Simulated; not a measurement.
# Dy4Ge4Al2, PBE +U: a self-consistent calculation at fixed positions

Program: an electronic-structure code (development build), plane waves with its own PAW datasets. The cell is strained, with displaced atoms. It was generated, and needn't be a real material.

## Input

Lengths are in Å, energies in eV and positions fractional. Keys for the starting density, mixing and convergence are left out.

```yaml
crystal:
  lattice:
    - [7.043533, -0.024861, 0.013044]
    - [-0.024861, 7.054193, 0.018116]
    - [0.007974, 0.011075, 4.302511]
  atoms:
    - { symbol: Dy, position: [0.179814, 0.652069, 0.550966] }
    - { symbol: Dy, position: [0.335147, 0.169894, 0.482659] }
    - { symbol: Dy, position: [0.807021, 0.345215, 0.466864] }
    - { symbol: Dy, position: [0.670998, 0.861877, 0.531624] }
    - { symbol: Ge, position: [0.615772, 0.12729, 0.888919] }
    - { symbol: Ge, position: [0.863715, 0.636741, 0.98037] }
    - { symbol: Ge, position: [0.404241, 0.917007, 0.978318] }
    - { symbol: Ge, position: [0.093362, 0.348584, 0.991459] }
    - { symbol: Al, position: [0.997562, 0.010173, 0.016025] }
    - { symbol: Al, position: [0.404196, 0.469514, 0.949717] }
kpoints:
  mp_grid: { grid: [3, 3, 4], shift: [0.5, 0.5, 0.5] }
magnetization:
  spin_polarized: true
scf:
  occupations: { method: fermi_dirac }
hamiltonian:
  pseudopotentials: { kind: paw }
  xc: pbe
  hubbard:
    projectors: all-electron-ortho-atomic
    sites: [{ species: Dy, l: f, u_eff: 2.73 }]
basis:
  ecutwfc: 420
```

## Result

- Free energy: -60677.3582 eV per cell, -6067.7358 eV per atom (its zero depends on the PAW datasets)
- Energy extrapolated to zero smearing: -60677.2082 eV per cell
- Valence electrons: 142
- k-points at the start of the run: 18
- Spin: collinear
- Total spin moment of the cell: about 9.7 μB

Electrons near each atom are the smooth valence density's integral over a sphere (radii in Å: Dy 1.40, Ge 1.40, Al 1.40). The spheres may overlap, only waves up to 11 Å⁻¹ are summed, and the values aren't ionic charges. The spin moments are the program's own, from other spheres that don't overlap.

| Atom | Electrons | Spin moment, μB |
|---|---|---|
| Dy 1 | 17.88 | 4.73 |
| Dy 2 | 17.96 | 4.84 |
| Dy 3 | 17.88 | 4.76 |
| Dy 4 | 18.00 | -4.75 |
| Ge 5 | 13.63 | -0.01 |
| Ge 6 | 13.06 | -0.01 |
| Ge 7 | 13.43 | -0.01 |
| Ge 8 | 13.32 | -0.01 |
| Al 9 | 1.94 | -0.01 |
| Al 10 | 2.17 | -0.01 |

Long-wave Fourier components of the smooth valence density, as the integral over the cell of the density times exp(-iG·r), in electrons:

| h k l | d, Å | Re | Im |
|---|---|---|---|
| 0 1 0 | 7.054 | 4.10 | -6.37 |
| 1 0 0 | 7.043 | -4.48 | 3.55 |
| 1 -1 0 | 5.002 | -37.3 | -0.79 |
| 1 1 0 | 4.967 | -41.1 | 2.82 |
| 0 0 1 | 4.302 | -14.8 | 14.4 |
| 0 1 1 | 3.682 | -4.29 | 5.41 |
| 1 0 1 | 3.678 | 3.19 | -4.99 |
| 1 0 -1 | 3.666 | 5.66 | 5.21 |
| 0 1 -1 | 3.665 | 7.49 | -3.88 |
| 0 2 0 | 3.527 | -17.7 | 0.11 |
| 2 0 0 | 3.522 | -24.9 | -0.02 |
| 1 -1 -1 | 3.263 | 2.14 | 8.16 |
| 1 1 1 | 3.262 | -22.7 | -11.2 |
| 1 -1 1 | 3.260 | -5.73 | -9.63 |

This state isn't known to be the ground state. An open f shell has many self-consistent states, and a run often ends in a higher one.
